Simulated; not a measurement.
# OsZn4P3, a composed functional: a self-consistent calculation at fixed positions

Program: an electronic-structure code (development build), plane waves with its own PAW datasets. The cell is a known structure type with other elements put in, then strained and with its atoms displaced. It was generated, and needn't be a real material.

## Input

Lengths are in Å, energies in eV and positions fractional. Keys for the starting density, mixing and convergence are left out.

```yaml
crystal:
  lattice:
    - [3.760299, -0.005921, 0.003902]
    - [-0.005921, 3.753205, 0.007492]
    - [0.009679, 0.018583, 9.35077]
  atoms:
    - { symbol: Os, position: [0.999774, 0.988783, 0.499691] }
    - { symbol: Zn, position: [0.998424, 0.521429, 0.160084] }
    - { symbol: Zn, position: [0.513492, 0.020365, 0.169593] }
    - { symbol: Zn, position: [0.9992, 0.522213, 0.864313] }
    - { symbol: Zn, position: [0.464312, 0.995699, 0.827959] }
    - { symbol: P, position: [0.472583, 0.505648, 0.27707] }
    - { symbol: P, position: [0.48809, 0.521212, 0.72229] }
    - { symbol: P, position: [0.963224, 0.988605, 0.990533] }
kpoints:
  mp_grid: { grid: [4, 4, 1], shift: [0, 0, 0] }
magnetization:
  spin_polarized: false
scf:
  occupations: { method: fermi_dirac }
hamiltonian:
  pseudopotentials: { kind: paw }
  xc: { preset: r2scan0, exx: 0.211 }
basis:
  ecutwfc: 500
```

## Result

The hybrid ran on the mesh above. Its free energy and density were then corrected to a 5×5×2 mesh, by adding the change that an r2SCAN run showed between the two meshes.

- Free energy: -26959.0471 eV per cell, -3369.8809 eV per atom (its zero depends on the PAW datasets)
- Valence electrons: 79
- k-points at the start of the run: 10
- Spin: not polarised

Electrons near each atom are the smooth valence density's integral over a sphere (radii in Å: Os 1.40, Zn 1.40, P 1.39). The spheres may overlap, only waves up to 11 Å⁻¹ are summed, and the values aren't ionic charges.

| Atom | Electrons |
|---|---|
| Os 1 | 14.14 |
| Zn 2 | 11.99 |
| Zn 3 | 12.03 |
| Zn 4 | 12.09 |
| Zn 5 | 12.10 |
| P 6 | 5.17 |
| P 7 | 5.01 |
| P 8 | 5.17 |

Long-wave Fourier components of the smooth valence density, as its integral over the cell times exp(-iG·r), in electrons:

| h k l | d, Å | Re | Im |
|---|---|---|---|
| 0 0 1 | 9.351 | 12.5 | -0.71 |
| 0 0 2 | 4.675 | -7.29 | 1.12 |
| 1 0 0 | 3.760 | 8.50 | -1.20 |
| 0 1 0 | 3.753 | 8.34 | 3.07 |
| 1 0 1 | 3.491 | -2.69 | -0.48 |
| 0 1 1 | 3.488 | -10.6 | 1.54 |
| 1 0 -1 | 3.486 | -7.18 | 0.78 |
| 0 1 -1 | 3.478 | -7.84 | -0.69 |
| 0 0 3 | 3.117 | -38.5 | 3.61 |
| 1 0 2 | 2.933 | 20.2 | 2.73 |
| 0 1 2 | 2.933 | 8.10 | -0.26 |
| 1 0 -2 | 2.927 | 15.9 | 0.16 |
| 0 1 -2 | 2.921 | 10.7 | 0.83 |
| 1 -1 0 | 2.661 | -19.3 | -3.94 |

This state isn't known to be the ground state.
